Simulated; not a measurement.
# BaF6Cr, a composed functional: a self-consistent calculation at fixed positions

Program: an electronic-structure code (development build), plane waves with its own PAW datasets. The cell is a crystal's, with a point defect. It was generated, and needn't be a real material.

## Input

Lengths are in Å, energies in eV and positions fractional. Keys for the starting density, mixing and convergence are left out.

```yaml
crystal:
  lattice:
    - [3.660028, 2.17903, 2.292006]
    - [-3.560719, 2.076113, 2.230571]
    - [-0.039475, -4.33609, 2.333266]
  atoms:
    - { symbol: Ba, position: [0.503849, 0.4768, 0.52695] }
    - { symbol: F, position: [0.27107, 0.848519, 0.26145] }
    - { symbol: F, position: [0.260692, 0.237977, 0.880526] }
    - { symbol: F, position: [0.916411, 0.247928, 0.267696] }
    - { symbol: F, position: [0.75542, 0.109326, 0.746323] }
    - { symbol: Cr, position: [0.100867, 0.783449, 0.758803] }
    - { symbol: F, position: [0.770535, 0.773814, 0.101613] }
    - { symbol: F, position: [0.977504, 0.99426, 0.980829] }
kpoints:
  mp_grid: { grid: [4, 4, 4], shift: [0.0, 0.5, 0.0] }
magnetization:
  spin_polarized: false
scf:
  occupations: { method: fermi_dirac }
  lower_state_search: "off"
hamiltonian:
  pseudopotentials: { kind: paw }
  xc:
    exchange: { pbe: { weight: 1.0, kappa: 0.799, mu: 0.1431 } }
    correlation: lyp
total_charge: -1
basis:
  ecutwfc: 420
```

## Result

- Free energy: -14013.8637 eV per cell, -1751.7330 eV per atom (its zero depends on the PAW datasets)
- Energy extrapolated to zero smearing: -14013.7163 eV per cell
- Valence electrons: 67
- k-points at the start of the run: 32
- Spin: not polarised

Electrons near each atom are the smooth valence density's integral over a sphere (radii in Å: Ba 1.40, F 0.96, Cr 1.40). The spheres may overlap, only waves up to 11 Å⁻¹ are summed, and the values aren't ionic charges.

| Atom | Electrons |
|---|---|
| Ba 1 | 7.47 |
| F 2 | 6.68 |
| F 3 | 6.72 |
| F 4 | 6.68 |
| F 5 | 6.75 |
| Cr 6 | 14.19 |
| F 7 | 6.70 |
| F 8 | 6.95 |

Long-wave Fourier components of the smooth valence density, as its integral over the cell times exp(-iG·r), in electrons:

| h k l | d, Å | Re | Im |
|---|---|---|---|
| 0 0 1 | 4.757 | 9.24 | 7.37 |
| 1 0 0 | 4.679 | 14.5 | -2.47 |
| 0 1 0 | 4.549 | 12.8 | 5.13 |
| 1 0 -1 | 3.745 | 5.91 | -2.70 |
| 0 1 -1 | 3.653 | 10.8 | -0.74 |
| 1 -1 0 | 3.609 | 5.88 | -3.17 |
| 1 0 1 | 3.036 | 13.1 | 3.60 |
| 0 1 1 | 3.014 | 9.68 | 4.87 |
| 1 1 0 | 2.998 | 15.2 | 4.53 |
| 1 1 -1 | 2.896 | 11.3 | -1.61 |
| 1 -1 -1 | 2.887 | 3.79 | -2.57 |
| 1 -1 1 | 2.863 | 17.5 | 1.62 |
| 0 0 2 | 2.378 | -14.0 | 3.10 |
| 2 0 0 | 2.340 | -7.35 | 1.07 |

This state isn't known to be the ground state.
